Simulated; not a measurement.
# Th2Rh4, r2SCAN: a self-consistent calculation at fixed positions

Program: an electronic-structure code (development build), plane waves with its own PAW datasets. The cell is a known structure type with other elements put in, then strained and with its atoms displaced. It was generated, and needn't be a real material.

## Input

Lengths are in Å, energies in eV and positions fractional. Keys for the starting density, mixing and convergence are left out.

```yaml
crystal:
  lattice:
    - [0.007095, 3.842191, 3.824152]
    - [3.85706, -0.010238, 3.841485]
    - [3.834884, 3.837347, 0.011938]
  atoms:
    - { symbol: Th, position: [0.027876, 0.03211, 0.930586] }
    - { symbol: Th, position: [0.195717, 0.313907, 0.221138] }
    - { symbol: Rh, position: [0.605851, 0.694958, 0.590127] }
    - { symbol: Rh, position: [0.139408, 0.557958, 0.606401] }
    - { symbol: Rh, position: [0.652224, 0.584002, 0.130513] }
    - { symbol: Rh, position: [0.630126, 0.120635, 0.631912] }
kpoints:
  mp_grid: { grid: [4, 4, 4], shift: [0.5, 0.5, 0.0] }
magnetization:
  spin_polarized: false
scf:
  occupations: { method: methfessel_paxton, width: 0.1436 }
  lower_state_search: "off"
hamiltonian:
  pseudopotentials: { kind: paw }
  xc: r2scan
basis:
  ecutwfc: 500
```

## Result

- Free energy: -52153.9596 eV per cell, -8692.3266 eV per atom (its zero depends on the PAW datasets)
- Energy extrapolated to zero smearing: -52153.9585 eV per cell
- Valence electrons: 92
- k-points at the start of the run: 32
- Spin: not polarised

Electrons near each atom are the smooth valence density's integral over a sphere (radii in Å: Th 1.40, Rh 1.40). The spheres may overlap, only waves up to 11 Å⁻¹ are summed, and the values aren't ionic charges.

| Atom | Electrons |
|---|---|
| Th 1 | 8.75 |
| Th 2 | 8.75 |
| Rh 3 | 16.42 |
| Rh 4 | 16.56 |
| Rh 5 | 16.45 |
| Rh 6 | 16.47 |

Long-wave Fourier components of the smooth valence density, as its integral over the cell times exp(-iG·r), in electrons:

| h k l | d, Å | Re | Im |
|---|---|---|---|
| 0 1 0 | 4.451 | -15.3 | 7.44 |
| 1 1 1 | 4.435 | -7.16 | -16.3 |
| 1 0 0 | 4.424 | -10.1 | 11.4 |
| 0 0 1 | 4.417 | -14.7 | 12.1 |
| 1 0 1 | 3.845 | 6.17 | -0.89 |
| 0 1 1 | 3.842 | 1.12 | 4.45 |
| 1 1 0 | 3.827 | -7.41 | -1.83 |
| 1 -1 0 | 2.723 | 4.05 | 8.75 |
| 1 2 1 | 2.722 | 3.21 | 14.5 |
| 0 1 -1 | 2.714 | 2.73 | -10.1 |
| 1 1 2 | 2.712 | 3.90 | 5.34 |
| 2 1 1 | 2.710 | 6.14 | -4.71 |
| 1 0 -1 | 2.701 | 5.51 | 1.31 |
| 0 2 1 | 2.324 | 13.1 | 8.77 |

This state isn't known to be the ground state.
